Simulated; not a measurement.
# Ag4Ca4, r2SCAN: a self-consistent calculation at fixed positions

Program: an electronic-structure code (development build), plane waves with its own PAW datasets. The cell is disordered. It was generated, and needn't be a real material.

## Input

Lengths are in Å, energies in eV and positions fractional. Keys for the starting density, mixing and convergence are left out.

```yaml
crystal:
  lattice:
    - [5.534505, -0.461668, -0.109074]
    - [-1.582817, 6.838831, -0.851615]
    - [0.909245, 0.215334, 6.313659]
  atoms:
    - { symbol: Ag, position: [0.240439, 0.764804, 0.939549] }
    - { symbol: Ag, position: [0.795544, 0.440435, 0.820183] }
    - { symbol: Ag, position: [0.298384, 0.312477, 0.650862] }
    - { symbol: Ag, position: [0.434015, 0.17674, 0.126044] }
    - { symbol: Ca, position: [0.257892, 0.87279, 0.474471] }
    - { symbol: Ca, position: [0.733648, 0.725046, 0.223239] }
    - { symbol: Ca, position: [0.986705, 0.36157, 0.259072] }
    - { symbol: Ca, position: [0.785142, 0.993849, 0.766978] }
kpoints:
  mp_grid: { grid: [4, 3, 3], shift: [0.0, 0.5, 0.5] }
magnetization:
  spin_polarized: false
scf:
  occupations: { method: gaussian, width: 0.0202 }
  lower_state_search: "off"
hamiltonian:
  pseudopotentials: { kind: paw }
  xc: r2scan
basis:
  ecutwfc: 500
```

## Result

- Free energy: -37701.6466 eV per cell, -4712.7058 eV per atom (its zero depends on the PAW datasets)
- Energy extrapolated to zero smearing: -37701.6461 eV per cell
- Valence electrons: 116
- k-points at the start of the run: 19
- Spin: not polarised

Electrons near each atom are the smooth valence density's integral over a sphere (radii in Å: Ag 1.40, Ca 1.40). The spheres may overlap, only waves up to 11 Å⁻¹ are summed, and the values aren't ionic charges.

| Atom | Electrons |
|---|---|
| Ag 1 | 18.02 |
| Ag 2 | 17.99 |
| Ag 3 | 17.93 |
| Ag 4 | 17.99 |
| Ca 5 | 8.42 |
| Ca 6 | 8.38 |
| Ca 7 | 8.32 |
| Ca 8 | 8.37 |

Long-wave Fourier components of the smooth valence density, as the integral over the cell of the density times exp(-iG·r), in electrons:

| h k l | d, Å | Re | Im |
|---|---|---|---|
| 0 1 0 | 6.718 | -5.86 | -12.4 |
| 0 0 1 | 6.312 | 18.9 | 14.1 |
| 1 0 0 | 5.276 | -6.09 | -14.8 |
| 1 -1 0 | 4.899 | -12.1 | -22.8 |
| 0 1 -1 | 4.814 | -4.07 | 17.7 |
| 0 1 1 | 4.413 | 2.55 | -3.30 |
| 1 0 1 | 4.238 | -5.13 | 10.9 |
| 1 -1 1 | 4.177 | -23.8 | -14.4 |
| 1 0 -1 | 3.882 | -3.80 | -0.99 |
| 1 1 0 | 3.664 | -10.8 | -1.65 |
| 1 -1 -1 | 3.623 | -16.7 | -12.7 |
| 0 2 0 | 3.359 | -22.3 | 21.1 |
| 1 -2 0 | 3.302 | 7.92 | 19.9 |
| 1 1 1 | 3.188 | 5.81 | 13.9 |

This state isn't known to be the ground state.
